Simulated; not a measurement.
# Si3Mg3La3, r2SCAN: a self-consistent calculation at fixed positions

Program: an electronic-structure code (development build), plane waves with its own PAW datasets. The cell is a known structure type with other elements put in, at an estimated volume, with no exact symmetry. It was generated, and needn't be a real material.

## Input

Lengths are in Å, energies in eV and positions fractional. Keys for the starting density, mixing and convergence are left out.

```yaml
crystal:
  lattice:
    - [3.66110459, 6.29208308, -0.01456597]
    - [-3.64785287, 6.28443304, 0.04354295]
    - [-0.03520549, 0.01013549, 4.41620371]
  atoms:
    - { symbol: Si, position: [0.663106, 0.653517, 0.482506] }
    - { symbol: Si, position: [0.348855, 0.317662, 0.533227] }
    - { symbol: Mg, position: [0.758512, 0.246958, 0.491355] }
    - { symbol: Mg, position: [0.248891, 0.991448, 0.49437] }
    - { symbol: Mg, position: [0.001524, 0.749375, 0.497688] }
    - { symbol: Si, position: [0.997141, 0.003105, 0.995344] }
    - { symbol: La, position: [0.421535, 0.581612, 0.016961] }
    - { symbol: La, position: [0.578669, 0.995982, 0.003802] }
    - { symbol: La, position: [0.993605, 0.447557, 0.995501] }
kpoints:
  mp_grid: { grid: [3, 3, 4], shift: [0.5, 0.5, 0.0] }
magnetization:
  spin_polarized: false
scf:
  occupations: { method: fermi_dirac }
  lower_state_search: "off"
hamiltonian:
  pseudopotentials: { kind: paw }
  xc: r2scan
basis:
  ecutwfc: 500
```

## Result

- Free energy: -26494.6055 eV per cell, -2943.8451 eV per atom (its zero depends on the PAW datasets)
- Energy extrapolated to zero smearing: -26494.4971 eV per cell
- Valence electrons: 75
- k-points at the start of the run: 19
- Spin: not polarised

Electrons near each atom are the smooth valence density's integral over a sphere (radii in Å: Si 1.40, Mg 1.40, La 1.40). The spheres may overlap, only waves up to 11 Å⁻¹ are summed, and the values aren't ionic charges.

| Atom | Electrons |
|---|---|
| Si 1 | 3.42 |
| Si 2 | 3.35 |
| Mg 3 | 9.06 |
| Mg 4 | 9.04 |
| Mg 5 | 9.04 |
| Si 6 | 3.25 |
| La 7 | 8.31 |
| La 8 | 8.30 |
| La 9 | 8.29 |

Long-wave Fourier components of the smooth valence density, as its integral over the cell times exp(-iG·r), in electrons:

| h k l | d, Å | Re | Im |
|---|---|---|---|
| 1 0 0 | 6.325 | 2.68 | 0.44 |
| 0 1 0 | 6.313 | 2.18 | 1.78 |
| 1 1 0 | 6.288 | 2.86 | 0.15 |
| 0 0 1 | 4.416 | -7.38 | -1.24 |
| 1 -1 0 | 3.654 | -9.64 | -6.44 |
| 0 1 1 | 3.646 | -8.09 | 0.65 |
| 1 0 -1 | 3.640 | -8.97 | -0.31 |
| 2 1 0 | 3.640 | -8.05 | 5.87 |
| 1 2 0 | 3.633 | -6.83 | -6.25 |
| 1 1 1 | 3.622 | -9.85 | -0.34 |
| 1 1 -1 | 3.606 | -8.65 | 1.81 |
| 1 0 1 | 3.601 | -8.13 | 0.82 |
| 0 1 -1 | 3.591 | -9.19 | 0.71 |
| 2 0 0 | 3.162 | 2.05 | 0.99 |

This state isn't known to be the ground state.
